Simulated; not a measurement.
# Pb4O2F2Br2, LDA: a self-consistent calculation at fixed positions

Program: an electronic-structure code (development build), plane waves with its own PAW datasets. The cell is a known structure type with other elements put in, at an estimated volume. It was generated, and needn't be a real material.

## Input

Lengths are in Å, energies in eV and positions fractional. Keys for the starting density, mixing and convergence are left out.

```yaml
crystal:
  lattice:
    - [-5.901431, 0.0, 0.0]
    - [0.0, -5.906381, 0.0]
    - [0.0, 2.953191, 6.467018]
  atoms:
    - { symbol: Pb, position: [0.77954, 0.89651, 0.29302] }
    - { symbol: Pb, position: [0.22046, 0.39651, 0.29302] }
    - { symbol: Pb, position: [0.77954, 0.60349, 0.70698] }
    - { symbol: Pb, position: [0.22046, 0.10349, 0.70698] }
    - { symbol: O, position: [0.0, 0.25, 0.5] }
    - { symbol: O, position: [0.0, 0.75, 0.5] }
    - { symbol: F, position: [0.5, 0.25, 0.5] }
    - { symbol: F, position: [0.5, 0.75, 0.5] }
    - { symbol: Br, position: [0.7773, 0.25, 0.0] }
    - { symbol: Br, position: [0.2227, 0.75, 0.0] }
kpoints:
  mp_grid: { grid: [3, 4, 3], shift: [0.0, 0.0, 0.5] }
magnetization:
  spin_polarized: false
scf:
  occupations: { method: fermi_dirac }
  lower_state_search: "off"
hamiltonian:
  pseudopotentials: { kind: paw }
  xc: lda
basis:
  ecutwfc: 420
```

## Result

- Free energy: -54498.9219 eV per cell, -5449.8922 eV per atom (its zero depends on the PAW datasets)
- Energy extrapolated to zero smearing: -54498.9219 eV per cell
- Valence electrons: 96
- k-points at the start of the run: 14
- Spin: not polarised

Electrons near each atom are the smooth valence density's integral over a sphere (radii in Å: Pb 1.40, O 0.95, F 0.96, Br 1.40). The spheres may overlap, only waves up to 11 Å⁻¹ are summed, and the values aren't ionic charges.

| Atom | Electrons |
|---|---|
| Pb 1 | 11.82 |
| Pb 2 | 11.82 |
| Pb 3 | 11.82 |
| Pb 4 | 11.82 |
| O 5 | 5.55 |
| O 6 | 5.55 |
| F 7 | 6.63 |
| F 8 | 6.63 |
| Br 9 | 6.02 |
| Br 10 | 6.02 |

Long-wave Fourier components of the smooth valence density, as its integral over the cell times exp(-iG·r), in electrons:

| h k l | d, Å | Re | Im |
|---|---|---|---|
| 0 0 1 | 6.467 | -25.7 | 0.00 |
| 1 0 0 | 5.901 | 8.39 | 0.00 |
| 1 0 1 | 4.359 | 1.56 | 0.00 |
| 1 0 -1 | 4.359 | 1.56 | 0.00 |
| 1 1 0 | 3.973 | -14.0 | 0.00 |
| 1 1 -1 | 3.973 | -14.0 | 0.00 |
| 1 -1 0 | 3.973 | 14.0 | 0.00 |
| 1 -1 1 | 3.973 | 14.0 | 0.00 |
| 0 0 2 | 3.233 | -0.20 | 0.00 |
| 1 1 1 | 2.999 | 32.7 | 0.00 |
| 1 -1 -1 | 2.999 | -32.7 | 0.00 |
| 1 1 -2 | 2.999 | 32.7 | 0.00 |
| 1 -1 2 | 2.999 | -32.7 | 0.00 |
| 0 2 -1 | 2.953 | -15.1 | 0.00 |

This state isn't known to be the ground state.
